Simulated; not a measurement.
# Sr4Zn2N4, r2SCAN: a self-consistent calculation at fixed positions

Program: an electronic-structure code (development build), plane waves with its own PAW datasets. The cell is strained, with displaced atoms. It was generated, and needn't be a real material.

## Input

Lengths are in Å, energies in eV and positions fractional. Keys for the starting density, mixing and convergence are left out.

```yaml
crystal:
  lattice:
    - [-0.033754, 7.761425, 0.012341]
    - [3.957184, -0.016877, -0.011727]
    - [1.98982, 1.92157, -6.5414]
  atoms:
    - { symbol: Sr, position: [0.161014, 0.347015, 0.321796] }
    - { symbol: Sr, position: [0.673473, 0.363485, 0.305199] }
    - { symbol: Sr, position: [0.334813, 0.659651, 0.685352] }
    - { symbol: Sr, position: [0.829183, 0.638442, 0.699116] }
    - { symbol: Zn, position: [0.993765, 0.00625, 0.004384] }
    - { symbol: Zn, position: [0.497369, 0.01659, 0.966348] }
    - { symbol: "N", position: [0.080499, 0.130876, 0.680721] }
    - { symbol: "N", position: [0.57786, 0.141715, 0.703282] }
    - { symbol: "N", position: [0.432872, 0.891577, 0.297384] }
    - { symbol: "N", position: [0.926893, 0.860953, 0.286901] }
kpoints:
  mp_grid: { grid: [3, 5, 3], shift: [0.5, 0.5, 0.0] }
magnetization:
  spin_polarized: false
scf:
  occupations: { method: fermi_dirac }
  lower_state_search: "off"
hamiltonian:
  pseudopotentials: { kind: paw }
  xc: r2scan
basis:
  ecutwfc: 500
```

## Result

- Free energy: -22416.7904 eV per cell, -2241.6790 eV per atom (its zero depends on the PAW datasets)
- Energy extrapolated to zero smearing: -22416.7883 eV per cell
- Valence electrons: 84
- k-points at the start of the run: 23
- Spin: not polarised

Electrons near each atom are the smooth valence density's integral over a sphere (radii in Å: Sr 1.40, Zn 1.40, N 1.02). The spheres may overlap, only waves up to 11 Å⁻¹ are summed, and the values aren't ionic charges.

| Atom | Electrons |
|---|---|
| Sr 1 | 8.12 |
| Sr 2 | 8.07 |
| Sr 3 | 8.09 |
| Sr 4 | 8.05 |
| Zn 5 | 11.59 |
| Zn 6 | 11.85 |
| N 7 | 4.67 |
| N 8 | 4.86 |
| N 9 | 4.62 |
| N 10 | 4.74 |

Long-wave Fourier components of the smooth valence density, as the integral over the cell of the density times exp(-iG·r), in electrons:

| h k l | d, Å | Re | Im |
|---|---|---|---|
| 1 0 0 | 7.447 | 0.17 | 0.77 |
| 0 0 1 | 6.538 | 3.38 | 1.83 |
| 1 0 1 | 5.788 | 0.19 | -1.46 |
| 1 0 -1 | 4.344 | -0.54 | 4.39 |
| 0 1 1 | 3.794 | 14.6 | 0.90 |
| 0 1 0 | 3.781 | 16.0 | -1.68 |
| 2 0 0 | 3.723 | 16.6 | 0.41 |
| 2 0 1 | 3.717 | 13.9 | 2.90 |
| 1 -1 0 | 3.502 | -0.40 | -1.51 |
| 1 1 1 | 3.484 | 0.36 | 0.68 |
| 1 0 2 | 3.362 | 0.97 | -5.95 |
| 1 -1 -1 | 3.286 | -0.03 | 1.35 |
| 0 0 2 | 3.269 | -10.7 | 2.40 |
| 1 1 0 | 3.254 | -0.60 | -0.61 |

This state isn't known to be the ground state.
